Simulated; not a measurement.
# Ba8O7N, PBE: a self-consistent calculation at fixed positions

Program: an electronic-structure code (development build), plane waves with its own PAW datasets. The cell is a crystal's, with a point defect. It was generated, and needn't be a real material.

## Input

Lengths are in Å, energies in eV and positions fractional. Keys for the starting density, mixing and convergence are left out.

```yaml
crystal:
  lattice:
    - [0.0, 5.61326442, 5.61326442]
    - [5.61326442, 0.0, 5.61326442]
    - [5.61326442, 5.61326442, 0.0]
  atoms:
    - { symbol: Ba, position: [0.0, 0.0, 0.0] }
    - { symbol: Ba, position: [0.0, 0.0, 0.5] }
    - { symbol: Ba, position: [0.0, 0.5, 0.0] }
    - { symbol: Ba, position: [0.0, 0.5, 0.5] }
    - { symbol: Ba, position: [0.5, 0.0, 0.0] }
    - { symbol: Ba, position: [0.5, 0.0, 0.5] }
    - { symbol: Ba, position: [0.5, 0.5, 0.0] }
    - { symbol: Ba, position: [0.5, 0.5, 0.5] }
    - { symbol: O, position: [0.25, 0.25, 0.25] }
    - { symbol: O, position: [0.25, 0.25, 0.75] }
    - { symbol: O, position: [0.25, 0.75, 0.25] }
    - { symbol: O, position: [0.25, 0.75, 0.75] }
    - { symbol: O, position: [0.75, 0.25, 0.25] }
    - { symbol: O, position: [0.75, 0.25, 0.75] }
    - { symbol: O, position: [0.75, 0.75, 0.25] }
    - { symbol: "N", position: [0.75, 0.75, 0.75], spin: 1.0 }
kpoints:
  mp_grid: { grid: [3, 3, 3], shift: [0.0, 0.0, 0.0] }
magnetization:
  spin_polarized: true
scf:
  occupations: { method: fermi_dirac }
hamiltonian:
  pseudopotentials: { kind: paw }
  xc: pbe
basis:
  ecutwfc: 420
```

## Result

- Free energy: -51970.0663 eV per cell, -3248.1291 eV per atom (its zero depends on the PAW datasets)
- Energy extrapolated to zero smearing: -51969.9853 eV per cell
- Valence electrons: 127
- k-points at the start of the run: 4
- Spin: collinear
- Total spin moment of the cell: about 1.0 μB

Electrons near each atom are the smooth valence density's integral over a sphere (radii in Å: Ba 1.40, O 0.95, N 1.02). The spheres may overlap, only waves up to 11 Å⁻¹ are summed, and the values aren't ionic charges. The spin moments are the program's own, from other spheres that don't overlap.

| Atom | Electrons | Spin moment, μB |
|---|---|---|
| Ba 1 | 7.40 | 0.00 |
| Ba 2 | 7.41 | 0.01 |
| Ba 3 | 7.41 | 0.01 |
| Ba 4 | 7.41 | 0.01 |
| Ba 5 | 7.41 | 0.01 |
| Ba 6 | 7.41 | 0.01 |
| Ba 7 | 7.41 | 0.01 |
| Ba 8 | 7.40 | 0.00 |
| O 9 | 5.55 | 0.12 |
| O 10 | 5.56 | 0.00 |
| O 11 | 5.56 | 0.00 |
| O 12 | 5.56 | 0.00 |
| O 13 | 5.56 | 0.00 |
| O 14 | 5.56 | 0.00 |
| O 15 | 5.56 | 0.00 |
| N 16 | 4.57 | 0.73 |

Long-wave Fourier components of the smooth valence density, as its integral over the cell times exp(-iG·r), in electrons:

| h k l | d, Å | Re | Im |
|---|---|---|---|
| 0 0 1 | 6.482 | 0.00 | -1.02 |
| 0 1 0 | 6.482 | 0.00 | -1.02 |
| 1 0 0 | 6.482 | 0.00 | -1.02 |
| 1 1 1 | 6.482 | 0.00 | 1.02 |
| 0 1 1 | 5.613 | 1.08 | 0.00 |
| 1 0 1 | 5.613 | 1.08 | 0.00 |
| 1 1 0 | 5.613 | 1.08 | 0.00 |
| 0 1 -1 | 3.969 | -1.13 | 0.00 |
| 1 0 -1 | 3.969 | -1.13 | 0.00 |
| 1 1 2 | 3.969 | -1.13 | 0.00 |
| 1 2 1 | 3.969 | -1.13 | 0.00 |
| 1 -1 0 | 3.969 | -1.13 | 0.00 |
| 2 1 1 | 3.969 | -1.13 | 0.00 |
| 0 1 2 | 3.385 | 0.00 | 1.10 |

This state isn't known to be the ground state.
